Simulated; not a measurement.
# CoS4SnNi2, r2SCAN: a self-consistent calculation at fixed positions

Program: an electronic-structure code (development build), plane waves with its own PAW datasets. The cell is a known structure type with other elements put in, then strained and with its atoms displaced. It was generated, and needn't be a real material.

## Input

Lengths are in Å, energies in eV and positions fractional. Keys for the starting density, mixing and convergence are left out.

```yaml
crystal:
  lattice:
    - [0.126046, 5.349809, 0.070248]
    - [5.391413, 0.126046, 0.075242]
    - [2.683624, 2.667807, -5.542969]
  atoms:
    - { symbol: Co, position: [0.98146, 0.017001, 0.018725], spin: 0.76 }
    - { symbol: S, position: [0.407932, 0.307636, 0.749554], spin: 0.76 }
    - { symbol: S, position: [0.584769, 0.058975, 0.28759], spin: 0.76 }
    - { symbol: S, position: [0.886319, 0.930635, 0.734751], spin: 0.76 }
    - { symbol: S, position: [0.156258, 0.630977, 0.272282], spin: 0.76 }
    - { symbol: Sn, position: [0.483207, 0.496009, 0.009287], spin: 0.76 }
    - { symbol: Ni, position: [0.71855, 0.254418, 0.544662], spin: 0.76 }
    - { symbol: Ni, position: [0.210802, 0.744873, 0.514176], spin: 0.76 }
kpoints:
  mp_grid: { grid: [4, 4, 3], shift: [0.0, 0.5, 0.5] }
magnetization:
  spin_polarized: true
scf:
  occupations: { method: fermi_dirac }
  lower_state_search: "off"
hamiltonian:
  pseudopotentials: { kind: paw }
  xc: r2scan
basis:
  ecutwfc: 500
```

## Result

- Free energy: -26484.4232 eV per cell, -3310.5529 eV per atom (its zero depends on the PAW datasets)
- Valence electrons: 91
- Spin: collinear
- Total spin moment of the cell: about 4.8 μB

Electrons near each atom are the smooth valence density's integral over a sphere (radii in Å: Co 1.39, S 1.32, Sn 1.40, Ni 1.38). The spheres may overlap, only waves up to 11 Å⁻¹ are summed, and the values aren't ionic charges. The spin moments are the program's own, from other spheres that don't overlap.

| Atom | Electrons | Spin moment, μB |
|---|---|---|
| Co 1 | 16.33 | 2.27 |
| S 2 | 6.08 | 0.06 |
| S 3 | 5.43 | 0.11 |
| S 4 | 5.49 | 0.11 |
| S 5 | 5.63 | 0.07 |
| Sn 6 | 12.28 | -0.01 |
| Ni 7 | 18.29 | 0.63 |
| Ni 8 | 17.76 | 0.95 |

Long-wave Fourier components of the smooth valence density, as its integral over the cell times exp(-iG·r), in electrons:

| h k l | d, Å | Re | Im |
|---|---|---|---|
| 0 0 1 | 5.613 | -7.67 | 3.69 |
| 0 1 0 | 4.907 | 6.53 | -2.50 |
| 1 0 0 | 4.872 | 2.89 | -0.20 |
| 0 1 1 | 4.806 | 10.6 | -2.51 |
| 1 0 1 | 4.780 | -1.51 | -0.09 |
| 1 1 1 | 3.885 | -6.48 | -1.38 |
| 1 -1 0 | 3.708 | -6.87 | -2.68 |
| 1 1 0 | 3.251 | 48.4 | 18.5 |
| 1 1 2 | 3.140 | 46.5 | -17.4 |
| 0 1 -1 | 3.112 | -0.48 | -1.88 |
| 1 0 -1 | 3.101 | 7.47 | 1.69 |
| 1 -1 1 | 3.096 | 50.8 | 12.5 |
| 1 -1 -1 | 3.092 | 44.3 | 5.72 |
| 0 1 2 | 3.036 | -3.71 | -0.77 |

A later search on this cell and these settings reached a state 4.2 meV per atom lower, so the state above isn't the ground state.
